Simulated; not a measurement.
# Li2HfTeO6, PBE: a self-consistent calculation at fixed positions

Program: an electronic-structure code (development build), plane waves with its own PAW datasets. The cell is a known structure type with other elements put in, at an estimated volume. It was generated, and needn't be a real material.

## Input

Lengths are in Å, energies in eV and positions fractional. Keys for the starting density, mixing and convergence are left out.

```yaml
crystal:
  lattice:
    - [2.623914, 4.54475, 0.0]
    - [-2.623914, 4.54475, 0.0]
    - [-2.623914, 1.514913, 4.683533]
  atoms:
    - { symbol: Li, position: [0.286, 0.428, 0.858] }
    - { symbol: Li, position: [0.765, 0.47, 0.295] }
    - { symbol: Hf, position: [0.0002, 0.9996, 0.0006] }
    - { symbol: Te, position: [0.4942, 0.0116, 0.4826] }
    - { symbol: O, position: [0.127, 0.162, 0.213] }
    - { symbol: O, position: [0.711, 0.914, 0.213] }
    - { symbol: O, position: [0.375, 0.498, 0.213] }
    - { symbol: O, position: [0.223, 0.16, 0.731] }
    - { symbol: O, position: [0.617, 0.492, 0.731] }
    - { symbol: O, position: [0.891, 0.886, 0.731] }
kpoints:
  mp_grid: { grid: [4, 5, 4], shift: [0.0, 0.0, 0.0] }
magnetization:
  spin_polarized: false
scf:
  occupations: { method: fermi_dirac, width: 0.0749 }
  lower_state_search: "off"
hamiltonian:
  pseudopotentials: { kind: paw }
  xc: pbe
basis:
  ecutwfc: 420
```

## Result

- Free energy: -26520.4270 eV per cell, -2652.0427 eV per atom (its zero depends on the PAW datasets)
- Energy extrapolated to zero smearing: -26520.4270 eV per cell
- Valence electrons: 84
- k-points at the start of the run: 42
- Spin: not polarised

Electrons near each atom are the smooth valence density's integral over a sphere (radii in Å: Li 1.40, Hf 1.40, Te 1.40, O 0.95). The spheres may overlap, only waves up to 11 Å⁻¹ are summed, and the values aren't ionic charges.

| Atom | Electrons |
|---|---|
| Li 1 | 3.44 |
| Li 2 | 3.15 |
| Hf 3 | 24.67 |
| Te 4 | 14.45 |
| O 5 | 5.77 |
| O 6 | 5.77 |
| O 7 | 5.77 |
| O 8 | 5.69 |
| O 9 | 5.69 |
| O 10 | 5.69 |

Long-wave Fourier components of the smooth valence density, as its integral over the cell times exp(-iG·r), in electrons:

| h k l | d, Å | Re | Im |
|---|---|---|---|
| 0 0 1 | 4.684 | 12.0 | -1.43 |
| 1 1 0 | 4.324 | 8.62 | 1.15 |
| 0 1 1 | 4.324 | 8.62 | -1.15 |
| 1 0 0 | 4.324 | 8.62 | -1.15 |
| 0 1 0 | 3.816 | 29.9 | -5.04 |
| 1 0 -1 | 3.816 | 29.9 | -5.04 |
| 1 1 1 | 3.816 | 29.9 | 5.04 |
| 1 1 -1 | 2.779 | 24.1 | -0.35 |
| 0 1 2 | 2.779 | 24.1 | 0.35 |
| 1 0 1 | 2.779 | 24.1 | 0.35 |
| 1 2 1 | 2.624 | 16.0 | -0.46 |
| 1 -1 -1 | 2.624 | 16.0 | -0.46 |
| 2 1 0 | 2.624 | 16.0 | 0.46 |
| 1 0 -2 | 2.390 | 7.20 | 0.79 |

This state isn't known to be the ground state.
